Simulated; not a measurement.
# LiZnP, PBEsol: a self-consistent calculation at fixed positions

Program: an electronic-structure code (development build), plane waves with its own PAW datasets. The cell matches entry 1538772 of the Crystallography Open Database, at 0.994 times its volume per atom.

## Input

Lengths are in Å, energies in eV and positions fractional. Keys for the starting density, mixing and convergence are left out.

```yaml
crystal:
  lattice:
    - [0.0, 2.883258, 2.883258]
    - [2.883258, 0.0, 2.883258]
    - [2.883258, 2.883258, 0.0]
  atoms:
    - { symbol: Li, position: [0.75, 0.75, 0.75] }
    - { symbol: Zn, position: [0.25, 0.25, 0.25] }
    - { symbol: P, position: [0.0, 0.0, 0.0] }
kpoints:
  mp_grid: { grid: [5, 5, 5], shift: [0.0, 0.0, 0.0] }
magnetization:
  spin_polarized: false
scf:
  occupations: { method: cold, width: 0.0798 }
  lower_state_search: "off"
hamiltonian:
  pseudopotentials: { kind: paw }
  xc: pbesol
basis:
  ecutwfc: 420
```

## Result

- Free energy: -4225.5567 eV per cell, -1408.5189 eV per atom (its zero depends on the PAW datasets)
- Energy extrapolated to zero smearing: -4225.5567 eV per cell
- Valence electrons: 20
- k-points at the start of the run: 10
- Spin: not polarised

Electrons near each atom are the smooth valence density's integral over a sphere (radii in Å: Li 1.40, Zn 1.40, P 1.39). The spheres may overlap, only waves up to 11 Å⁻¹ are summed, and the values aren't ionic charges.

| Atom | Electrons |
|---|---|
| Li 1 | 2.90 |
| Zn 2 | 11.29 |
| P 3 | 4.58 |

Long-wave Fourier components of the smooth valence density, as its integral over the cell times exp(-iG·r), in electrons:

| h k l | d, Å | Re | Im |
|---|---|---|---|
| 0 0 1 | 3.329 | 2.23 | -6.92 |
| 0 1 0 | 3.329 | 2.23 | -6.92 |
| 1 0 0 | 3.329 | 2.23 | -6.92 |
| 1 1 1 | 3.329 | 2.23 | 6.92 |
| 0 1 1 | 2.883 | -8.38 | 0.00 |
| 1 0 1 | 2.883 | -8.38 | 0.00 |
| 1 1 0 | 2.883 | -8.38 | 0.00 |
| 0 1 -1 | 2.039 | 8.30 | 0.00 |
| 1 0 -1 | 2.039 | 8.30 | 0.00 |
| 1 1 2 | 2.039 | 8.30 | 0.00 |
| 1 2 1 | 2.039 | 8.30 | 0.00 |
| 1 -1 0 | 2.039 | 8.30 | 0.00 |
| 2 1 1 | 2.039 | 8.30 | 0.00 |
| 0 1 2 | 1.739 | -0.06 | 4.25 |

This state isn't known to be the ground state.
